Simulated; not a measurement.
# Ni2Hg2Br6, r2SCAN: a self-consistent calculation at fixed positions

Program: an electronic-structure code (development build), plane waves with its own PAW datasets. The cell is a known structure type with other elements put in, then strained and with its atoms displaced. It was generated, and needn't be a real material.

## Input

Lengths are in Å, energies in eV and positions fractional. Keys for the starting density, mixing and convergence are left out.

```yaml
crystal:
  lattice:
    - [3.496168, 6.040518, 0.05723]
    - [-3.355109, 5.959077, -0.24824]
    - [0.260919, -0.094196, 6.186319]
  atoms:
    - { symbol: Ni, position: [0.980785, 0.983329, 0.005883] }
    - { symbol: Ni, position: [0.005685, 0.020774, 0.47953] }
    - { symbol: Hg, position: [0.328913, 0.310117, 0.765656] }
    - { symbol: Hg, position: [0.660772, 0.655675, 0.270912] }
    - { symbol: Br, position: [0.166076, 0.681586, 0.238499] }
    - { symbol: Br, position: [0.339564, 0.846675, 0.753163] }
    - { symbol: Br, position: [0.170548, 0.145837, 0.262455] }
    - { symbol: Br, position: [0.861661, 0.319044, 0.739368] }
    - { symbol: Br, position: [0.696397, 0.143516, 0.244335] }
    - { symbol: Br, position: [0.859375, 0.8287, 0.721065] }
kpoints:
  mp_grid: { grid: [3, 3, 3], shift: [0.5, 0.0, 0.5] }
magnetization:
  spin_polarized: false
scf:
  occupations: { method: fermi_dirac }
  lower_state_search: "off"
hamiltonian:
  pseudopotentials: { kind: paw }
  xc: r2scan
basis:
  ecutwfc: 500
```

## Result

- Free energy: -56105.0710 eV per cell, -5610.5071 eV per atom (its zero depends on the PAW datasets)
- Energy extrapolated to zero smearing: -56104.9108 eV per cell
- Valence electrons: 118
- k-points at the start of the run: 14
- Spin: not polarised

Electrons near each atom are the smooth valence density's integral over a sphere (radii in Å: Ni 1.38, Hg 1.40, Br 1.40). The spheres may overlap, only waves up to 11 Å⁻¹ are summed, and the values aren't ionic charges.

| Atom | Electrons |
|---|---|
| Ni 1 | 17.64 |
| Ni 2 | 17.79 |
| Hg 3 | 18.42 |
| Hg 4 | 18.43 |
| Br 5 | 6.12 |
| Br 6 | 6.03 |
| Br 7 | 6.16 |
| Br 8 | 6.12 |
| Br 9 | 6.22 |
| Br 10 | 6.09 |

Long-wave Fourier components of the smooth valence density, as its integral over the cell times exp(-iG·r), in electrons:

| h k l | d, Å | Re | Im |
|---|---|---|---|
| 0 0 1 | 6.166 | -1.57 | -2.68 |
| 1 0 0 | 6.002 | 23.0 | 0.23 |
| 1 1 0 | 5.996 | 20.4 | -2.54 |
| 0 1 0 | 5.871 | 24.4 | -1.42 |
| 0 1 -1 | 4.459 | -20.6 | 1.01 |
| 1 0 1 | 4.436 | 20.0 | -2.85 |
| 1 1 -1 | 4.371 | 19.4 | 16.7 |
| 1 1 1 | 4.230 | -18.4 | 1.83 |
| 1 0 -1 | 4.177 | -20.6 | -0.03 |
| 0 1 1 | 4.071 | 20.6 | 0.11 |
| 2 1 0 | 3.489 | 48.0 | 7.73 |
| 1 -1 0 | 3.415 | 49.0 | -0.06 |
| 1 2 0 | 3.412 | 46.8 | 7.00 |
| 1 -1 1 | 3.105 | 0.20 | -3.49 |

This state isn't known to be the ground state.
